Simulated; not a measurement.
# Er2S2Rb2, revPBE: a self-consistent calculation at fixed positions

Program: an electronic-structure code (development build), plane waves with its own PAW datasets. The cell is a known structure type with other elements put in, at an estimated volume. It was generated, and needn't be a real material.

## Input

Lengths are in Å, energies in eV and positions fractional. Keys for the starting density, mixing and convergence are left out.

```yaml
crystal:
  lattice:
    - [4.617516, 0.0, 0.0]
    - [0.0, 4.617516, 0.0]
    - [0.0, 0.0, 7.57235]
  atoms:
    - { symbol: Er, position: [0.0, 0.0, 0.0] }
    - { symbol: Er, position: [0.5, 0.5, 0.0] }
    - { symbol: S, position: [0.0, 0.5, 0.1798] }
    - { symbol: S, position: [0.5, 0.0, 0.8202] }
    - { symbol: Rb, position: [0.0, 0.5, 0.6576] }
    - { symbol: Rb, position: [0.5, 0.0, 0.3424] }
kpoints:
  mp_grid: { grid: [4, 4, 3], shift: [0.5, 0.5, 0.0] }
magnetization:
  spin_polarized: false
scf:
  occupations: { method: fermi_dirac }
  lower_state_search: "off"
hamiltonian:
  pseudopotentials: { kind: paw }
  xc: revpbe
basis:
  ecutwfc: 420
```

## Result

- Free energy: -32546.7266 eV per cell, -5424.4544 eV per atom (its zero depends on the PAW datasets)
- Energy extrapolated to zero smearing: -32546.2324 eV per cell
- Valence electrons: 74
- k-points at the start of the run: 6
- Spin: not polarised

Electrons near each atom are the smooth valence density's integral over a sphere (radii in Å: Er 1.40, S 1.32, Rb 1.40). The spheres may overlap, only waves up to 11 Å⁻¹ are summed, and the values aren't ionic charges.

| Atom | Electrons |
|---|---|
| Er 1 | 20.32 |
| Er 2 | 20.32 |
| S 3 | 5.48 |
| S 4 | 5.48 |
| Rb 5 | 7.52 |
| Rb 6 | 7.52 |

Long-wave Fourier components of the smooth valence density, as its integral over the cell times exp(-iG·r), in electrons:

| h k l | d, Å | Re | Im |
|---|---|---|---|
| 0 0 1 | 7.572 | 36.9 | 0.00 |
| 0 1 1 | 3.942 | 0.00 | -2.19 |
| 0 1 -1 | 3.942 | 0.00 | 2.19 |
| 1 0 1 | 3.942 | 0.00 | 2.19 |
| 1 0 -1 | 3.942 | 0.00 | -2.19 |
| 0 0 2 | 3.786 | 24.5 | 0.00 |
| 1 1 0 | 3.265 | 15.3 | 0.00 |
| 1 -1 0 | 3.265 | 15.3 | 0.00 |
| 1 1 1 | 2.998 | 31.6 | 0.00 |
| 1 1 -1 | 2.998 | 31.6 | 0.00 |
| 1 -1 1 | 2.998 | 31.6 | 0.00 |
| 1 -1 -1 | 2.998 | 31.6 | 0.00 |
| 0 1 2 | 2.928 | 0.00 | 11.3 |
| 0 1 -2 | 2.928 | 0.00 | -11.3 |

This state isn't known to be the ground state.
